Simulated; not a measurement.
# La2Se2H6FeMg2, a composed functional: a self-consistent calculation at fixed positions

Program: an electronic-structure code (development build), plane waves with its own PAW datasets. The cell is a stack of two films. It was generated, and needn't be a real material.

## Input

Lengths are in Å, energies in eV and positions fractional. Keys for the starting density, mixing and convergence are left out.

```yaml
crystal:
  lattice:
    - [4.517884, 0.002616, -0.028669]
    - [2.261207, 3.905311, -0.065294]
    - [-0.073382, -0.150616, 11.535415]
  atoms:
    - { symbol: La, position: [0.566535, 0.507903, 0.080117] }
    - { symbol: La, position: [0.908151, 0.834812, 0.39072] }
    - { symbol: Se, position: [0.235115, 0.168198, 0.236509] }
    - { symbol: Se, position: [0.578638, 0.49647, 0.549648] }
    - { symbol: H, position: [0.69421, 0.82295, 0.725182] }
    - { symbol: H, position: [0.354789, 0.988063, 0.878328] }
    - { symbol: H, position: [0.362447, 0.506345, 0.87786] }
    - { symbol: H, position: [0.691796, 0.339542, 0.723372] }
    - { symbol: H, position: [0.847598, 0.504661, 0.880763] }
    - { symbol: H, position: [0.207957, 0.822543, 0.719093] }
    - { symbol: Fe, position: [0.539148, 0.654936, 0.803908] }
    - { symbol: Mg, position: [0.865196, 0.987838, 0.881034] }
    - { symbol: Mg, position: [0.185891, 0.33241, 0.720918] }
kpoints:
  mp_grid: { grid: [5, 5, 2], shift: [0.5, 0.5, 0.5] }
magnetization:
  spin_polarized: false
scf:
  occupations: { method: fermi_dirac, width: 0.016 }
  lower_state_search: "off"
hamiltonian:
  pseudopotentials: { kind: paw }
  xc: { exchange: r2scan, correlation: pbe }
basis:
  ecutwfc: 500
```

## Result

- Free energy: -31926.0290 eV per cell, -2455.8484 eV per atom (its zero depends on the PAW datasets)
- Energy extrapolated to zero smearing: -31926.0290 eV per cell
- Valence electrons: 96
- k-points at the start of the run: 25
- Spin: not polarised

Electrons near each atom are the smooth valence density's integral over a sphere (radii in Å: La 1.40, Se 1.40, H 0.66, Fe 1.40, Mg 1.40). The spheres may overlap, only waves up to 11 Å⁻¹ are summed, and the values aren't ionic charges.

| Atom | Electrons |
|---|---|
| La 1 | 8.14 |
| La 2 | 8.08 |
| Se 3 | 15.13 |
| Se 4 | 15.05 |
| H 5 | 0.72 |
| H 6 | 0.72 |
| H 7 | 0.74 |
| H 8 | 0.74 |
| H 9 | 0.75 |
| H 10 | 0.70 |
| Fe 11 | 17.06 |
| Mg 12 | 8.97 |
| Mg 13 | 8.81 |

Long-wave Fourier components of the smooth valence density, as its integral over the cell times exp(-iG·r), in electrons:

| h k l | d, Å | Re | Im |
|---|---|---|---|
| 0 0 1 | 11.532 | -0.28 | 13.8 |
| 0 0 2 | 5.766 | -17.9 | 6.93 |
| 1 1 0 | 3.912 | 7.77 | -15.9 |
| 1 0 0 | 3.909 | -15.7 | 1.03 |
| 0 1 0 | 3.903 | -13.1 | -0.43 |
| 0 0 3 | 3.844 | -20.0 | 3.83 |
| 1 1 -1 | 3.732 | -5.15 | -13.2 |
| 0 1 -1 | 3.727 | 21.2 | 15.8 |
| 1 0 1 | 3.704 | -9.81 | -11.9 |
| 1 0 -1 | 3.699 | 13.0 | 10.1 |
| 1 1 1 | 3.677 | 2.78 | 10.1 |
| 0 1 1 | 3.668 | -3.31 | -13.2 |
| 1 1 -2 | 3.274 | 31.2 | 9.77 |
| 0 1 -2 | 3.272 | 6.31 | -6.92 |

This state isn't known to be the ground state.
